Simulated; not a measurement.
# BrN2Hf2, r2SCAN: a self-consistent calculation at fixed positions

Program: an electronic-structure code (development build), plane waves with its own PAW datasets. The cell is a crystal's, with a point defect. It was generated, and needn't be a real material.

## Input

Lengths are in Å, energies in eV and positions fractional. Keys for the starting density, mixing and convergence are left out.

```yaml
crystal:
  lattice:
    - [3.949975, -0.005593, -0.020989]
    - [-0.004838, 3.579467, -0.053007]
    - [-0.044074, -0.128672, 8.641222]
  atoms:
    - { symbol: Br, position: [0.753122, 0.745242, 0.648958] }
    - { symbol: "N", position: [0.243429, 0.23019, 0.953695] }
    - { symbol: "N", position: [0.772225, 0.716305, 0.039955] }
    - { symbol: Hf, position: [0.246884, 0.772124, 0.084] }
    - { symbol: Hf, position: [0.758825, 0.292909, 0.907531] }
kpoints:
  mp_grid: { grid: [5, 5, 2], shift: [0.5, 0.5, 0.0] }
magnetization:
  spin_polarized: false
scf:
  occupations: { method: cold, width: 0.1327 }
  lower_state_search: "off"
hamiltonian:
  pseudopotentials: { kind: paw }
  xc: r2scan
basis:
  ecutwfc: 500
```

## Result

- Free energy: -35034.7296 eV per cell, -7006.9459 eV per atom (its zero depends on the PAW datasets)
- Energy extrapolated to zero smearing: -35034.7304 eV per cell
- Valence electrons: 69
- k-points at the start of the run: 26
- Spin: not polarised

Electrons near each atom are the smooth valence density's integral over a sphere (radii in Å: Br 1.40, N 1.02, Hf 1.40). The spheres may overlap, only waves up to 11 Å⁻¹ are summed, and the values aren't ionic charges.

| Atom | Electrons |
|---|---|
| Br 1 | 6.10 |
| N 2 | 5.24 |
| N 3 | 5.35 |
| Hf 4 | 24.57 |
| Hf 5 | 24.69 |

Long-wave Fourier components of the smooth valence density, as its integral over the cell times exp(-iG·r), in electrons:

| h k l | d, Å | Re | Im |
|---|---|---|---|
| 0 0 1 | 8.638 | 46.9 | 6.40 |
| 0 0 2 | 4.319 | 24.7 | -3.11 |
| 1 0 0 | 3.950 | 2.37 | 4.13 |
| 1 0 -1 | 3.606 | 23.0 | -3.13 |
| 0 1 0 | 3.578 | -2.93 | 4.22 |
| 1 0 1 | 3.578 | -19.1 | -2.39 |
| 0 1 -1 | 3.341 | -20.3 | 2.66 |
| 0 1 1 | 3.272 | 15.8 | -4.70 |
| 1 0 -2 | 2.930 | 25.5 | -2.82 |
| 1 0 2 | 2.900 | -23.2 | -2.05 |
| 0 0 3 | 2.879 | 4.37 | 0.78 |
| 0 1 -2 | 2.797 | -35.7 | 6.47 |
| 0 1 2 | 2.716 | 33.0 | -4.19 |
| 1 -1 0 | 2.656 | -23.0 | -7.43 |

This state isn't known to be the ground state.
